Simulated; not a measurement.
# O2Cu2, PBE0: a self-consistent calculation at fixed positions

Program: an electronic-structure code (development build), plane waves with its own PAW datasets. The cell is strained, with displaced atoms. It was generated, and needn't be a real material.

## Input

Lengths are in Å, energies in eV and positions fractional. Keys for the starting density, mixing and convergence are left out.

```yaml
crystal:
  lattice:
    - [2.485905, 1.738757, 0.017691]
    - [2.466384, -1.71203, 0.021974]
    - [0.870943, 0.011257, -5.223481]
  atoms:
    - { symbol: O, position: [0.443013, 0.568338, 0.704144] }
    - { symbol: O, position: [0.591268, 0.400731, 0.265291] }
    - { symbol: Cu, position: [0.600607, 0.963375, 0.971228], spin: -1.0 }
    - { symbol: Cu, position: [0.044342, 0.461502, 0.501853], spin: 1.0 }
kpoints:
  mp_grid: { grid: [6, 6, 4], shift: [0, 0, 0] }
magnetization:
  spin_polarized: true
scf:
  occupations: { method: gaussian, width: 0.0151 }
hamiltonian:
  pseudopotentials: { kind: paw }
  xc: pbe0
basis:
  ecutwfc: 420
```

## Result

- Free energy: -14379.8776 eV per cell, -3594.9694 eV per atom (its zero depends on the PAW datasets)
- Energy extrapolated to zero smearing: -14379.8776 eV per cell
- Valence electrons: 50
- k-points at the start of the run: 76
- Spin: collinear
- Total spin moment of the cell: about 0.0 μB

Electrons near each atom are the smooth valence density's integral over a sphere (radii in Å: O 0.95, Cu 1.40). The spheres may overlap, only waves up to 11 Å⁻¹ are summed, and the values aren't ionic charges. The spin moments are the program's own, from other spheres that don't overlap.

| Atom | Electrons | Spin moment, μB |
|---|---|---|
| O 1 | 5.72 | -0.02 |
| O 2 | 5.65 | -0.05 |
| Cu 3 | 18.20 | -0.67 |
| Cu 4 | 19.12 | 0.70 |

Long-wave Fourier components of the smooth valence density, as its integral over the cell times exp(-iG·r), in electrons:

| h k l | d, Å | Re | Im |
|---|---|---|---|
| 0 0 1 | 5.230 | -2.40 | 3.02 |
| 1 0 0 | 2.834 | -5.49 | 5.23 |
| 0 1 0 | 2.806 | -7.28 | -0.86 |
| 0 0 2 | 2.615 | 18.7 | 3.02 |
| 1 0 1 | 2.594 | -20.1 | 9.63 |
| 0 1 1 | 2.568 | 22.7 | 7.87 |
| 1 1 0 | 2.446 | -17.4 | 5.51 |
| 1 0 -1 | 2.400 | -23.3 | 13.2 |
| 0 1 -1 | 2.387 | 30.1 | 3.86 |
| 1 1 1 | 2.362 | -0.65 | 2.12 |
| 1 1 -1 | 2.093 | 0.36 | 6.37 |
| 1 0 2 | 2.017 | 3.87 | 0.01 |
| 0 1 2 | 2.003 | 4.03 | 5.61 |
| 1 1 2 | 1.944 | -27.7 | 0.15 |

This state isn't known to be the ground state.
